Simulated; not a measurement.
# In10Br10, a composed functional: a self-consistent calculation at fixed positions

Program: an electronic-structure code (development build), plane waves with its own PAW datasets. The cell is a slab in vacuum. It was generated, and needn't be a real material.

## Input

Lengths are in Å, energies in eV and positions fractional. Keys for the starting density, mixing and convergence are left out.

```yaml
crystal:
  lattice:
    - [13.238877, 0.0, 0.0]
    - [-0.02948, -4.465245, 0.0]
    - [0.0, 0.0, 27.15827929]
  atoms:
    - { symbol: In, position: [0.568297, 0.000459, 0.35921189] }
    - { symbol: In, position: [0.006351, 0.517314, 0.42671954] }
    - { symbol: In, position: [0.442125, 0.966053, 0.5103584] }
    - { symbol: In, position: [0.873102, 0.520494, 0.59704336] }
    - { symbol: In, position: [0.317943, 0.955969, 0.68701994] }
    - { symbol: In, position: [0.890175, 0.469684, 0.31590264] }
    - { symbol: In, position: [0.296759, 0.998858, 0.39816074] }
    - { symbol: In, position: [0.768216, 0.507336, 0.484006] }
    - { symbol: In, position: [0.182083, 0.981294, 0.55563792] }
    - { symbol: In, position: [0.61727, 0.458284, 0.64575914] }
    - { symbol: Br, position: [0.302934, 0.544415, 0.31298007] }
    - { symbol: Br, position: [0.755167, 0.035813, 0.39221474] }
    - { symbol: Br, position: [0.199137, 0.525866, 0.47379185] }
    - { symbol: Br, position: [0.624444, 0.980347, 0.55586701] }
    - { symbol: Br, position: [0.094051, 0.523874, 0.63951682] }
    - { symbol: Br, position: [0.123185, 0.008678, 0.36329943] }
    - { symbol: Br, position: [0.539411, 0.548367, 0.44528232] }
    - { symbol: Br, position: [0.964814, 0.03392, 0.52322694] }
    - { symbol: Br, position: [0.436688, 0.531698, 0.60182753] }
    - { symbol: Br, position: [0.846981, 0.966222, 0.68466186] }
kpoints:
  mp_grid: { grid: [2, 4, 1], shift: [0.0, 0.5, 0.0] }
magnetization:
  spin_polarized: false
scf:
  occupations: { method: gaussian, width: 0.0941 }
  lower_state_search: "off"
hamiltonian:
  pseudopotentials: { kind: paw }
  xc: { exchange: r2scan, correlation: pbe }
efield:
  axis: 3
  dipole_correction: true
basis:
  ecutwfc: 500
```

## Result

- Free energy: -84047.7795 eV per cell, -4202.3890 eV per atom (its zero depends on the PAW datasets)
- Energy extrapolated to zero smearing: -84047.7795 eV per cell
- Valence electrons: 200
- k-points at the start of the run: 4
- Spin: not polarised

Electrons near each atom are the smooth valence density's integral over a sphere (radii in Å: In 1.40, Br 1.40). The spheres may overlap, only waves up to 11 Å⁻¹ are summed, and the values aren't ionic charges.

| Atom | Electrons |
|---|---|
| In 1 | 11.26 |
| In 2 | 11.19 |
| In 3 | 11.28 |
| In 4 | 11.17 |
| In 5 | 11.12 |
| In 6 | 11.15 |
| In 7 | 11.31 |
| In 8 | 11.20 |
| In 9 | 11.20 |
| In 10 | 11.23 |
| Br 11 | 6.06 |
| Br 12 | 6.13 |
| Br 13 | 6.10 |
| Br 14 | 6.12 |
| Br 15 | 6.03 |
| Br 16 | 6.15 |
| Br 17 | 6.10 |
| Br 18 | 6.08 |
| Br 19 | 6.12 |
| Br 20 | 6.03 |

Long-wave Fourier components of the smooth valence density, as the integral over the cell of the density times exp(-iG·r), in electrons:

| h k l | d, Å | Re | Im |
|---|---|---|---|
| 0 0 1 | 27.158 | -149 | -1.97 |
| 0 0 2 | 13.579 | 41.8 | 3.64 |
| 1 0 0 | 13.239 | -0.12 | -0.57 |
| 1 0 1 | 11.900 | -0.35 | -5.85 |
| 1 0 -1 | 11.900 | 1.02 | 5.35 |
| 1 0 2 | 9.479 | 3.98 | 4.53 |
| 1 0 -2 | 9.479 | -3.93 | -2.94 |
| 0 0 3 | 9.053 | 30.1 | -3.84 |
| 1 0 3 | 7.473 | -8.50 | 4.02 |
| 1 0 -3 | 7.473 | 5.42 | -1.99 |
| 0 0 4 | 6.790 | -29.6 | 1.41 |
| 2 0 0 | 6.619 | -5.57 | 10.9 |
| 2 0 1 | 6.431 | 0.92 | -5.92 |
| 2 0 -1 | 6.431 | 0.57 | 1.90 |

This state isn't known to be the ground state.
